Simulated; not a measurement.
# K2Sn2Sb2, PBE: a self-consistent calculation at fixed positions

Program: an electronic-structure code (development build), plane waves with its own PAW datasets. The cell is disordered. It was generated, and needn't be a real material.

## Input

Lengths are in Å, energies in eV and positions fractional. Keys for the starting density, mixing and convergence are left out.

```yaml
crystal:
  lattice:
    - [5.822838, -1.560004, -1.133087]
    - [-0.489855, 5.928696, -0.966449]
    - [-1.458639, -0.193986, 6.957247]
  atoms:
    - { symbol: K, position: [0.060371, 0.548424, 0.158329] }
    - { symbol: K, position: [0.567637, 0.288445, 0.373039] }
    - { symbol: Sn, position: [0.478097, 0.866038, 0.913837] }
    - { symbol: Sn, position: [0.877767, 0.901643, 0.445229] }
    - { symbol: Sb, position: [0.419751, 0.321379, 0.800904] }
    - { symbol: Sb, position: [0.996779, 0.979653, 0.908068] }
kpoints:
  mp_grid: { grid: [4, 4, 3], shift: [0.5, 0.5, 0.0] }
magnetization:
  spin_polarized: false
scf:
  occupations: { method: fermi_dirac }
  lower_state_search: "off"
hamiltonian:
  pseudopotentials: { kind: paw }
  xc: pbe
basis:
  ecutwfc: 420
```

## Result

- Free energy: -28093.2279 eV per cell, -4682.2046 eV per atom (its zero depends on the PAW datasets)
- Energy extrapolated to zero smearing: -28093.1684 eV per cell
- Valence electrons: 76
- k-points at the start of the run: 24
- Spin: not polarised

Electrons near each atom are the smooth valence density's integral over a sphere (radii in Å: K 1.40, Sn 1.40, Sb 1.40). The spheres may overlap, only waves up to 11 Å⁻¹ are summed, and the values aren't ionic charges.

| Atom | Electrons |
|---|---|
| K 1 | 7.85 |
| K 2 | 7.85 |
| Sn 3 | 12.11 |
| Sn 4 | 12.12 |
| Sb 5 | 13.00 |
| Sb 6 | 13.04 |

Long-wave Fourier components of the smooth valence density, as its integral over the cell times exp(-iG·r), in electrons:

| h k l | d, Å | Re | Im |
|---|---|---|---|
| 0 0 1 | 6.281 | 12.8 | 9.95 |
| 0 1 0 | 5.467 | 15.6 | 0.83 |
| 1 0 -1 | 5.367 | -11.4 | -0.96 |
| 1 0 0 | 5.246 | -1.36 | 0.98 |
| 0 1 -1 | 4.960 | -0.61 | -4.27 |
| 1 -1 0 | 4.853 | 16.0 | -5.68 |
| 1 -1 -1 | 4.117 | -6.47 | -7.37 |
| 1 -1 1 | 3.613 | -6.39 | 17.6 |
| 0 1 1 | 3.604 | 6.83 | 11.4 |
| 1 1 -1 | 3.596 | -5.65 | -15.0 |
| 1 0 -2 | 3.455 | 14.3 | 18.6 |
| 1 0 1 | 3.358 | 5.08 | -21.1 |
| 1 1 0 | 3.208 | 4.60 | 19.7 |
| 0 1 -2 | 3.186 | 15.3 | -5.38 |

This state isn't known to be the ground state.
